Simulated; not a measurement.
# CsPbBr6, PBE: a self-consistent calculation at fixed positions

Program: an electronic-structure code (development build), plane waves with its own PAW datasets. The cell is a known structure type with other elements put in, then strained and with its atoms displaced. It was generated, and needn't be a real material.

## Input

Lengths are in Å, energies in eV and positions fractional. Keys for the starting density, mixing and convergence are left out.

```yaml
crystal:
  lattice:
    - [4.908617, 2.632577, 3.354009]
    - [-4.968097, 2.750218, 3.341896]
    - [0.072141, -5.42506, 3.382973]
  atoms:
    - { symbol: Cs, position: [0.506564, 0.49804, 0.499105] }
    - { symbol: Pb, position: [0.994511, 0.994565, 0.998023] }
    - { symbol: Br, position: [0.20009, 0.282481, 0.914331] }
    - { symbol: Br, position: [0.915746, 0.20022, 0.290673] }
    - { symbol: Br, position: [0.281673, 0.913373, 0.200509] }
    - { symbol: Br, position: [0.804175, 0.713604, 0.080519] }
    - { symbol: Br, position: [0.081259, 0.804997, 0.716195] }
    - { symbol: Br, position: [0.715839, 0.08218, 0.805547] }
kpoints:
  mp_grid: { grid: [3, 3, 3], shift: [0.5, 0.0, 0.0] }
magnetization:
  spin_polarized: false
scf:
  occupations: { method: fermi_dirac }
  lower_state_search: "off"
hamiltonian:
  pseudopotentials: { kind: paw }
  xc: pbe
basis:
  ecutwfc: 420
```

## Result

- Free energy: -34273.2130 eV per cell, -4284.1516 eV per atom (its zero depends on the PAW datasets)
- Energy extrapolated to zero smearing: -34273.0968 eV per cell
- Valence electrons: 65
- k-points at the start of the run: 14
- Spin: not polarised

Electrons near each atom are the smooth valence density's integral over a sphere (radii in Å: Cs 1.40, Pb 1.40, Br 1.40). The spheres may overlap, only waves up to 11 Å⁻¹ are summed, and the values aren't ionic charges.

| Atom | Electrons |
|---|---|
| Cs 1 | 6.67 |
| Pb 2 | 13.24 |
| Br 3 | 6.30 |
| Br 4 | 6.26 |
| Br 5 | 6.24 |
| Br 6 | 6.41 |
| Br 7 | 6.36 |
| Br 8 | 6.30 |

Long-wave Fourier components of the smooth valence density, as its integral over the cell times exp(-iG·r), in electrons:

| h k l | d, Å | Re | Im |
|---|---|---|---|
| 0 1 0 | 6.490 | 16.4 | 0.35 |
| 1 0 0 | 6.420 | 16.4 | 0.70 |
| 0 0 1 | 6.347 | 16.1 | 0.25 |
| 1 -1 0 | 4.937 | 16.1 | -0.52 |
| 0 1 -1 | 4.794 | 15.7 | 0.27 |
| 1 0 -1 | 4.696 | 15.6 | 0.03 |
| 1 0 1 | 4.351 | 15.3 | 0.37 |
| 0 1 1 | 4.318 | 15.4 | 0.94 |
| 1 1 0 | 4.265 | 15.3 | 0.55 |
| 1 -1 1 | 3.936 | 9.37 | 0.54 |
| 1 -1 -1 | 3.859 | 9.32 | -0.50 |
| 1 1 -1 | 3.753 | 8.98 | 1.17 |
| 1 1 1 | 3.360 | -12.1 | 0.83 |
| 0 2 0 | 3.245 | 3.47 | 0.75 |

This state isn't known to be the ground state.
